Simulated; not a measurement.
# Pb2V2O6, r2SCAN: a self-consistent calculation at fixed positions

Program: an electronic-structure code (development build), plane waves with its own PAW datasets. The cell is a known structure type with other elements put in, at an estimated volume. It was generated, and needn't be a real material.

## Input

Lengths are in Å, energies in eV and positions fractional. Keys for the starting density, mixing and convergence are left out.

```yaml
crystal:
  lattice:
    - [3.93598131, 3.93598131, 0.0]
    - [0.0, 3.93598131, 4.17429878]
    - [3.93598131, 0.0, 4.17429878]
  atoms:
    - { symbol: Pb, position: [0.0, 0.0, 0.0] }
    - { symbol: Pb, position: [0.5, 0.5, 0.5] }
    - { symbol: V, position: [0.2316, 0.2684, 0.2684] }
    - { symbol: V, position: [0.7316, 0.7684, 0.7684] }
    - { symbol: O, position: [0.445, 0.055, 0.055] }
    - { symbol: O, position: [0.945, 0.555, 0.555] }
    - { symbol: O, position: [0.4455, 0.5545, 0.0545] }
    - { symbol: O, position: [0.9455, 0.0545, 0.5545] }
    - { symbol: O, position: [0.4455, 0.0545, 0.5545] }
    - { symbol: O, position: [0.9455, 0.5545, 0.0545] }
kpoints:
  mp_grid: { grid: [4, 4, 4], shift: [0.0, 0.5, 0.5] }
magnetization:
  spin_polarized: true
scf:
  occupations: { method: methfessel_paxton, width: 0.2806 }
hamiltonian:
  pseudopotentials: { kind: paw }
  xc: r2scan
basis:
  ecutwfc: 500
```

## Result

- Free energy: -33092.2908 eV per cell, -3309.2291 eV per atom (its zero depends on the PAW datasets)
- Energy extrapolated to zero smearing: -33092.3036 eV per cell
- Valence electrons: 90
- k-points at the start of the run: 32 (the crystal's symmetry wasn't imposed)
- Spin: collinear
- Total spin moment of the cell: about 0.0 μB

Electrons near each atom are the smooth valence density's integral over a sphere (radii in Å: Pb 1.40, V 1.40, O 0.95). The spheres may overlap, only waves up to 11 Å⁻¹ are summed, and the values aren't ionic charges. The spin moments are the program's own, from other spheres that don't overlap.

| Atom | Electrons | Spin moment, μB |
|---|---|---|
| Pb 1 | 11.78 | 0.00 |
| Pb 2 | 11.78 | 0.00 |
| V 3 | 12.97 | -0.75 |
| V 4 | 12.97 | 0.75 |
| O 5 | 5.67 | 0.07 |
| O 6 | 5.67 | -0.07 |
| O 7 | 5.70 | 0.00 |
| O 8 | 5.70 | 0.00 |
| O 9 | 5.70 | 0.00 |
| O 10 | 5.70 | 0.00 |

Long-wave Fourier components of the smooth valence density, as its integral over the cell times exp(-iG·r), in electrons:

| h k l | d, Å | Re | Im |
|---|---|---|---|
| 0 1 1 | 4.174 | -8.17 | 11.0 |
| 1 0 1 | 3.936 | -10.6 | 0.00 |
| 1 1 0 | 3.936 | -10.6 | 0.00 |
| 1 0 -1 | 2.864 | 22.9 | -1.96 |
| 1 1 2 | 2.864 | 22.9 | 1.96 |
| 1 2 1 | 2.864 | 22.9 | 1.96 |
| 1 -1 0 | 2.864 | 22.9 | -1.96 |
| 0 1 -1 | 2.783 | 20.5 | 0.00 |
| 2 1 1 | 2.783 | 20.5 | 0.00 |
| 0 0 2 | 2.316 | 14.9 | -11.0 |
| 0 2 0 | 2.316 | 14.9 | -11.0 |
| 2 0 0 | 2.316 | 14.9 | 11.0 |
| 2 2 2 | 2.316 | 14.9 | -11.0 |
| 0 2 2 | 2.087 | 23.8 | -24.5 |

This state isn't known to be the ground state.
